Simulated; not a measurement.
# Zr4As4, r2SCAN: a self-consistent calculation at fixed positions

Program: an electronic-structure code (development build), plane waves with its own PAW datasets. The cell is a known structure type with other elements put in, at an estimated volume, with no exact symmetry. It was generated, and needn't be a real material.

## Input

Lengths are in Å, energies in eV and positions fractional. Keys for the starting density, mixing and convergence are left out.

```yaml
crystal:
  lattice:
    - [1.89885777, 3.44257495, 0.01964241]
    - [-1.90318955, 3.44507575, -0.0303054]
    - [0.16894835, -0.02082161, 13.13625693]
  atoms:
    - { symbol: Zr, position: [0.33762, 0.335314, 0.116619] }
    - { symbol: Zr, position: [0.658265, 0.665252, 0.614932] }
    - { symbol: Zr, position: [0.350348, 0.309747, 0.386346] }
    - { symbol: Zr, position: [0.659018, 0.66456, 0.882482] }
    - { symbol: As, position: [0.992402, 0.006233, 0.999255] }
    - { symbol: As, position: [0.987447, 0.002909, 0.494977] }
    - { symbol: As, position: [0.667748, 0.672172, 0.247724] }
    - { symbol: As, position: [0.335784, 0.342718, 0.752514] }
kpoints:
  mp_grid: { grid: [5, 5, 2], shift: [0.5, 0.5, 0.5] }
magnetization:
  spin_polarized: false
scf:
  occupations: { method: fermi_dirac }
  lower_state_search: "off"
hamiltonian:
  pseudopotentials: { kind: paw }
  xc: r2scan
basis:
  ecutwfc: 500
```

## Result

- Free energy: -36248.8030 eV per cell, -4531.1004 eV per atom (its zero depends on the PAW datasets)
- Energy extrapolated to zero smearing: -36248.7597 eV per cell
- Valence electrons: 108
- k-points at the start of the run: 25
- Spin: not polarised

Electrons near each atom are the smooth valence density's integral over a sphere (radii in Å: Zr 1.40, As 1.40). The spheres may overlap, only waves up to 11 Å⁻¹ are summed, and the values aren't ionic charges.

| Atom | Electrons |
|---|---|
| Zr 1 | 9.95 |
| Zr 2 | 9.90 |
| Zr 3 | 9.98 |
| Zr 4 | 9.95 |
| As 5 | 14.47 |
| As 6 | 14.51 |
| As 7 | 14.24 |
| As 8 | 14.25 |

Long-wave Fourier components of the smooth valence density, as its integral over the cell times exp(-iG·r), in electrons:

| h k l | d, Å | Re | Im |
|---|---|---|---|
| 0 0 1 | 13.133 | 0.18 | -0.28 |
| 0 0 2 | 6.566 | 4.63 | 1.02 |
| 0 0 3 | 4.378 | -1.78 | -1.18 |
| 1 1 0 | 3.444 | -1.50 | 0.98 |
| 1 1 -1 | 3.334 | 3.72 | -1.62 |
| 0 1 0 | 3.330 | -1.83 | -0.57 |
| 1 1 1 | 3.329 | -3.14 | 0.90 |
| 1 0 0 | 3.326 | -3.73 | 1.61 |
| 0 0 4 | 3.283 | 17.7 | 1.56 |
| 0 1 -1 | 3.246 | -4.15 | 1.91 |
| 1 0 1 | 3.241 | 4.49 | -0.94 |
| 0 1 1 | 3.209 | 2.60 | -1.64 |
| 1 0 -1 | 3.208 | -3.97 | -0.12 |
| 1 1 -2 | 3.054 | 29.3 | -0.10 |

This state isn't known to be the ground state.
